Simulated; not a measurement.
# Te4Cs4, PBE: a self-consistent calculation at fixed positions

Program: an electronic-structure code (development build), plane waves with its own PAW datasets. The cell is a known structure type with other elements put in, then strained and with its atoms displaced. It was generated, and needn't be a real material.

## Input

Lengths are in Å, energies in eV and positions fractional. Keys for the starting density, mixing and convergence are left out.

```yaml
crystal:
  lattice:
    - [5.654296, -0.032043, 0.037551]
    - [-2.854898, 5.035248, -0.043663]
    - [0.081942, -0.06271, 12.689121]
  atoms:
    - { symbol: Te, position: [0.333306, 0.69243, 0.646741] }
    - { symbol: Te, position: [0.671382, 0.308251, 0.137483] }
    - { symbol: Te, position: [0.348572, 0.683023, 0.85412] }
    - { symbol: Te, position: [0.683298, 0.338143, 0.368515] }
    - { symbol: Cs, position: [0.317597, 0.653441, 0.256185] }
    - { symbol: Cs, position: [0.647527, 0.337407, 0.748751] }
    - { symbol: Cs, position: [0.012832, 0.996771, 0.995624] }
    - { symbol: Cs, position: [0.017633, 0.020805, 0.494846] }
kpoints:
  mp_grid: { grid: [4, 4, 2], shift: [0.0, 0.5, 0.0] }
magnetization:
  spin_polarized: false
scf:
  occupations: { method: cold, width: 0.0209 }
  lower_state_search: "off"
hamiltonian:
  pseudopotentials: { kind: paw }
  xc: pbe
basis:
  ecutwfc: 420
```

## Result

- Free energy: -50608.8719 eV per cell, -6326.1090 eV per atom (its zero depends on the PAW datasets)
- Energy extrapolated to zero smearing: -50608.8719 eV per cell
- Valence electrons: 100
- k-points at the start of the run: 16
- Spin: not polarised

Electrons near each atom are the smooth valence density's integral over a sphere (radii in Å: Te 1.40, Cs 1.40). The spheres may overlap, only waves up to 11 Å⁻¹ are summed, and the values aren't ionic charges.

| Atom | Electrons |
|---|---|
| Te 1 | 14.20 |
| Te 2 | 14.10 |
| Te 3 | 14.21 |
| Te 4 | 14.12 |
| Cs 5 | 6.73 |
| Cs 6 | 6.74 |
| Cs 7 | 6.70 |
| Cs 8 | 6.71 |

Long-wave Fourier components of the smooth valence density, as the integral over the cell of the density times exp(-iG·r), in electrons:

| h k l | d, Å | Re | Im |
|---|---|---|---|
| 0 0 1 | 12.688 | -0.76 | 1.43 |
| 0 0 2 | 6.344 | -10.8 | 1.39 |
| 0 1 0 | 5.019 | -16.2 | 0.02 |
| 1 -1 0 | 4.950 | -24.1 | -0.19 |
| 1 0 0 | 4.903 | -19.7 | -0.26 |
| 0 1 -1 | 4.683 | 27.5 | -0.70 |
| 0 1 1 | 4.651 | -24.9 | 1.09 |
| 1 -1 1 | 4.637 | -20.9 | 1.57 |
| 1 -1 -1 | 4.586 | 21.9 | -0.03 |
| 1 0 1 | 4.583 | 23.3 | -3.46 |
| 1 0 -1 | 4.563 | -25.1 | 3.58 |
| 0 0 3 | 4.229 | -0.01 | -4.78 |
| 0 1 -2 | 3.955 | 18.7 | -1.28 |
| 1 -1 2 | 3.933 | 18.0 | -0.12 |

This state isn't known to be the ground state.
